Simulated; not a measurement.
# BaSm2NiO5, PBE: a self-consistent calculation at fixed positions

Program: an electronic-structure code (development build), plane waves with its own PAW datasets. The cell matches entry 2002377 of the Crystallography Open Database, at 0.984 times its volume per atom.

## Input

Lengths are in Å, energies in eV and positions fractional. Keys for the starting density, mixing and convergence are left out.

```yaml
crystal:
  lattice:
    - [0.0, 5.842863, 0.0]
    - [3.78538, 0.0, 0.0]
    - [1.89269, 2.921431, -5.748383]
  atoms:
    - { symbol: Ba, position: [0.0, 0.0, 0.0] }
    - { symbol: Sm, position: [0.7025, 0.2025, 0.595] }
    - { symbol: Sm, position: [0.2975, 0.7975, 0.405] }
    - { symbol: Ni, position: [0.5, 0.5, 0.0] }
    - { symbol: O, position: [0.115, 0.354, 0.292] }
    - { symbol: O, position: [0.593, 0.354, 0.292] }
    - { symbol: O, position: [0.885, 0.646, 0.708] }
    - { symbol: O, position: [0.407, 0.646, 0.708] }
    - { symbol: O, position: [0.5, 0.0, 0.0] }
kpoints:
  mp_grid: { grid: [4, 5, 3], shift: [0.0, 0.0, 0.5] }
magnetization:
  spin_polarized: false
scf:
  occupations: { method: fermi_dirac }
  lower_state_search: "off"
hamiltonian:
  pseudopotentials: { kind: paw }
  xc: pbe
basis:
  ecutwfc: 420
```

## Result

- Free energy: -31116.9580 eV per cell, -3457.4398 eV per atom (its zero depends on the PAW datasets)
- Energy extrapolated to zero smearing: -31116.2314 eV per cell
- Valence electrons: 90
- k-points at the start of the run: 31
- Spin: not polarised

Electrons near each atom are the smooth valence density's integral over a sphere (radii in Å: Ba 1.40, Sm 1.40, Ni 1.38, O 0.95). The spheres may overlap, only waves up to 11 Å⁻¹ are summed, and the values aren't ionic charges.

| Atom | Electrons |
|---|---|
| Ba 1 | 7.36 |
| Sm 2 | 13.84 |
| Sm 3 | 13.84 |
| Ni 4 | 18.04 |
| O 5 | 5.63 |
| O 6 | 5.64 |
| O 7 | 5.63 |
| O 8 | 5.64 |
| O 9 | 5.75 |

Long-wave Fourier components of the smooth valence density, as its integral over the cell times exp(-iG·r), in electrons:

| h k l | d, Å | Re | Im |
|---|---|---|---|
| 0 0 1 | 5.748 | 1.69 | 0.00 |
| 1 0 0 | 5.209 | -23.4 | 0.00 |
| 1 0 1 | 5.209 | -23.4 | 0.00 |
| 0 1 0 | 3.595 | -11.3 | 0.00 |
| 0 1 1 | 3.595 | -11.3 | 0.00 |
| 1 0 -1 | 3.204 | 0.87 | 0.00 |
| 1 0 2 | 3.204 | 0.87 | 0.00 |
| 1 1 1 | 3.177 | -4.13 | 0.00 |
| 1 -1 0 | 3.177 | -4.13 | 0.00 |
| 2 0 1 | 2.921 | 20.2 | 0.00 |
| 0 0 2 | 2.874 | 11.8 | 0.00 |
| 1 1 0 | 2.780 | 24.8 | 0.00 |
| 1 1 2 | 2.780 | 24.8 | 0.00 |
| 1 -1 1 | 2.780 | 24.8 | 0.00 |

This state isn't known to be the ground state.
